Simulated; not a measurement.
# InHg, PBE: a self-consistent calculation at fixed positions

Program: an electronic-structure code (development build), plane waves with its own PAW datasets. The cell is strained, with displaced atoms. It was generated, and needn't be a real material.

## Input

Lengths are in Å, energies in eV and positions fractional. Keys for the starting density, mixing and convergence are left out.

```yaml
crystal:
  lattice:
    - [3.570327, 0.036958, 0.067934]
    - [-1.753157, 3.171047, 0.021507]
    - [-1.691016, 1.123408, 4.394454]
  atoms:
    - { symbol: In, position: [0.533315, 0.465101, 0.513348] }
    - { symbol: Hg, position: [0.961671, 0.988131, 0.960588] }
kpoints:
  mp_grid: { grid: [6, 6, 4], shift: [0.5, 0.5, 0.5] }
magnetization:
  spin_polarized: false
scf:
  occupations: { method: fermi_dirac }
  lower_state_search: "off"
hamiltonian:
  pseudopotentials: { kind: paw }
  xc: pbe
basis:
  ecutwfc: 420
```

## Result

- Free energy: -19411.0904 eV per cell, -9705.5452 eV per atom (its zero depends on the PAW datasets)
- Energy extrapolated to zero smearing: -19411.0744 eV per cell
- Valence electrons: 33
- k-points at the start of the run: 72
- Spin: not polarised

Electrons near each atom are the smooth valence density's integral over a sphere (radii in Å: In 1.40, Hg 1.40). The spheres may overlap, only waves up to 11 Å⁻¹ are summed, and the values aren't ionic charges.

| Atom | Electrons |
|---|---|
| In 1 | 11.42 |
| Hg 2 | 18.62 |

Long-wave Fourier components of the smooth valence density, as its integral over the cell times exp(-iG·r), in electrons:

| h k l | d, Å | Re | Im |
|---|---|---|---|
| 0 0 1 | 4.406 | 5.63 | 4.70 |
| 1 0 0 | 3.089 | 4.87 | 4.67 |
| 0 1 0 | 3.075 | 5.20 | -0.73 |
| 1 -1 -1 | 2.997 | 5.35 | 1.53 |
| 0 1 1 | 2.911 | 18.8 | 4.85 |
| 1 -1 0 | 2.815 | 18.1 | -0.98 |
| 1 0 -1 | 2.782 | 18.6 | -0.96 |
| 1 0 1 | 2.335 | 14.1 | 2.85 |
| 0 1 -1 | 2.255 | 14.4 | 0.06 |
| 1 -1 -2 | 2.239 | 14.0 | -4.38 |
| 0 0 2 | 2.203 | 13.1 | 3.35 |
| 0 1 2 | 2.070 | 1.87 | 4.17 |
| 1 -1 1 | 2.024 | 3.00 | 5.56 |
| 1 0 -2 | 1.974 | 2.68 | -1.75 |

This state isn't known to be the ground state.
